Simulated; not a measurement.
# Yb2Se6Cs2Zn2, PBE: a self-consistent calculation at fixed positions

Program: an electronic-structure code (development build), plane waves with its own PAW datasets. The cell is a crystal's, with a point defect. It was generated, and needn't be a real material.

## Input

Lengths are in Å, energies in eV and positions fractional. Keys for the starting density, mixing and convergence are left out.

```yaml
crystal:
  lattice:
    - [4.108616, -0.003086, 0.033846]
    - [2.060271, -7.909302, 0.027534]
    - [-0.089531, 0.014528, -10.784476]
  atoms:
    - { symbol: Yb, position: [0.992403, 0.022381, 0.986445] }
    - { symbol: Se, position: [0.98729, 0.993193, 0.504968] }
    - { symbol: Cs, position: [0.71965, 0.517296, 0.742375] }
    - { symbol: Cs, position: [0.265821, 0.50729, 0.24516] }
    - { symbol: Se, position: [0.404717, 0.254427, 0.953117] }
    - { symbol: Se, position: [0.588204, 0.739971, 0.459452] }
    - { symbol: Se, position: [0.621649, 0.782001, 0.056071] }
    - { symbol: Se, position: [0.351285, 0.280072, 0.546293] }
    - { symbol: Se, position: [0.065124, 0.894913, 0.741912] }
    - { symbol: Yb, position: [0.868515, 0.140595, 0.25454] }
    - { symbol: Zn, position: [0.378266, 0.101439, 0.767896] }
    - { symbol: Zn, position: [0.557936, 0.917348, 0.238155] }
kpoints:
  mp_grid: { grid: [5, 3, 2], shift: [0.0, 0.0, 0.5] }
magnetization:
  spin_polarized: false
scf:
  occupations: { method: fermi_dirac }
  lower_state_search: "off"
hamiltonian:
  pseudopotentials: { kind: paw }
  xc: pbe
basis:
  ecutwfc: 420
```

## Result

- Free energy: -78389.7979 eV per cell, -6532.4832 eV per atom (its zero depends on the PAW datasets)
- Energy extrapolated to zero smearing: -78389.6325 eV per cell
- Valence electrons: 186
- k-points at the start of the run: 15
- Spin: not polarised

Electrons near each atom are the smooth valence density's integral over a sphere (radii in Å: Yb 1.40, Se 1.40, Cs 1.40, Zn 1.40). The spheres may overlap, only waves up to 11 Å⁻¹ are summed, and the values aren't ionic charges.

| Atom | Electrons |
|---|---|
| Yb 1 | 22.13 |
| Se 2 | 14.69 |
| Cs 3 | 6.69 |
| Cs 4 | 6.70 |
| Se 5 | 15.15 |
| Se 6 | 14.78 |
| Se 7 | 15.14 |
| Se 8 | 14.80 |
| Se 9 | 15.05 |
| Yb 10 | 22.16 |
| Zn 11 | 11.25 |
| Zn 12 | 11.48 |

Long-wave Fourier components of the smooth valence density, as its integral over the cell times exp(-iG·r), in electrons:

| h k l | d, Å | Re | Im |
|---|---|---|---|
| 0 0 1 | 10.783 | 7.67 | -5.46 |
| 0 1 0 | 7.908 | 66.0 | -10.5 |
| 0 1 -1 | 6.385 | 10.5 | -2.30 |
| 0 1 1 | 6.369 | 16.6 | -7.28 |
| 0 0 2 | 5.392 | 13.4 | 0.12 |
| 0 1 -2 | 4.460 | -4.40 | 1.86 |
| 0 1 2 | 4.449 | 8.68 | 6.98 |
| 1 1 0 | 3.978 | 12.4 | 0.77 |
| 1 0 0 | 3.975 | 0.43 | 5.52 |
| 0 2 0 | 3.954 | -1.78 | -4.07 |
| 1 1 -1 | 3.752 | 7.37 | 5.88 |
| 1 0 -1 | 3.748 | -26.1 | 0.34 |
| 0 2 -1 | 3.715 | 18.8 | -10.6 |
| 1 1 1 | 3.712 | -5.58 | -1.94 |

This state isn't known to be the ground state.
